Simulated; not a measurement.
# NCH3, r2SCAN: a self-consistent calculation at fixed positions

Program: an electronic-structure code (development build), plane waves with its own PAW datasets. The system is an isolated atom, molecule or cluster in a periodic box.

## Input

Lengths are in Å, energies in eV and positions fractional. Keys for the starting density, mixing and convergence are left out.

```yaml
crystal:
  lattice:
    - [11.36606, 0.0, 0.0]
    - [0.0, 11.811976, 0.0]
    - [0.0, 0.0, 11.213]
  atoms:
    - { symbol: "N", position: [0.491764405, 0.568459777, 0.474047825], spin: 1.0 }
    - { symbol: C, position: [0.449169349, 0.457146651, 0.502646069], spin: 1.0 }
    - { symbol: H, position: [0.560101606, 0.587210933, 0.532814523] }
    - { symbol: H, position: [0.439898394, 0.412789067, 0.433671376] }
    - { symbol: H, position: [0.514939281, 0.422152942, 0.566328624] }
kpoints:
  mp_grid: { grid: [1, 1, 1], shift: [0.0, 0.0, 0.0] }
magnetization:
  spin_polarized: true
scf:
  occupations: { method: cold, width: 0.1284 }
hamiltonian:
  pseudopotentials: { kind: paw }
  xc: r2scan
basis:
  ecutwfc: 500
```

## Result

- Free energy: -681.6349 eV per cell, -136.3270 eV per atom (its zero depends on the PAW datasets)
- Energy extrapolated to zero smearing: -681.6349 eV per cell
- Valence electrons: 12
- k-points at the start of the run: 1
- Spin: collinear, with every site's spin moment under 0.01 μB

Electrons near each atom are the smooth valence density's integral over a sphere (radii in Å: N 1.02, C 1.06, H 0.66). The spheres may overlap, only waves up to 11 Å⁻¹ are summed, and the values aren't ionic charges.

| Atom | Electrons |
|---|---|
| N 1 | 5.03 |
| C 2 | 4.48 |
| H 3 | 0.93 |
| H 4 | 1.08 |
| H 5 | 0.85 |

Long-wave Fourier components of the smooth valence density, as its integral over the cell times exp(-iG·r), in electrons:

| h k l | d, Å | Re | Im |
|---|---|---|---|
| 0 1 0 | 11.812 | -10.6 | 0.68 |
| 1 0 0 | 11.366 | -11.3 | -1.46 |
| 0 0 1 | 11.213 | -11.3 | -0.63 |
| 1 1 0 | 8.190 | 9.53 | 0.62 |
| 1 -1 0 | 8.190 | 10.4 | 2.05 |
| 0 1 1 | 8.132 | 10.4 | -0.14 |
| 0 1 -1 | 8.132 | 9.72 | -1.23 |
| 1 0 1 | 7.982 | 10.4 | 1.98 |
| 1 0 -1 | 7.982 | 10.9 | 0.78 |
| 1 1 1 | 6.614 | -9.14 | -1.05 |
| 1 1 -1 | 6.614 | -8.88 | -0.05 |
| 1 -1 1 | 6.614 | -9.36 | -2.51 |
| 1 -1 -1 | 6.614 | -10.4 | -1.44 |
| 0 2 0 | 5.906 | 7.15 | -1.04 |

This state isn't known to be the ground state.
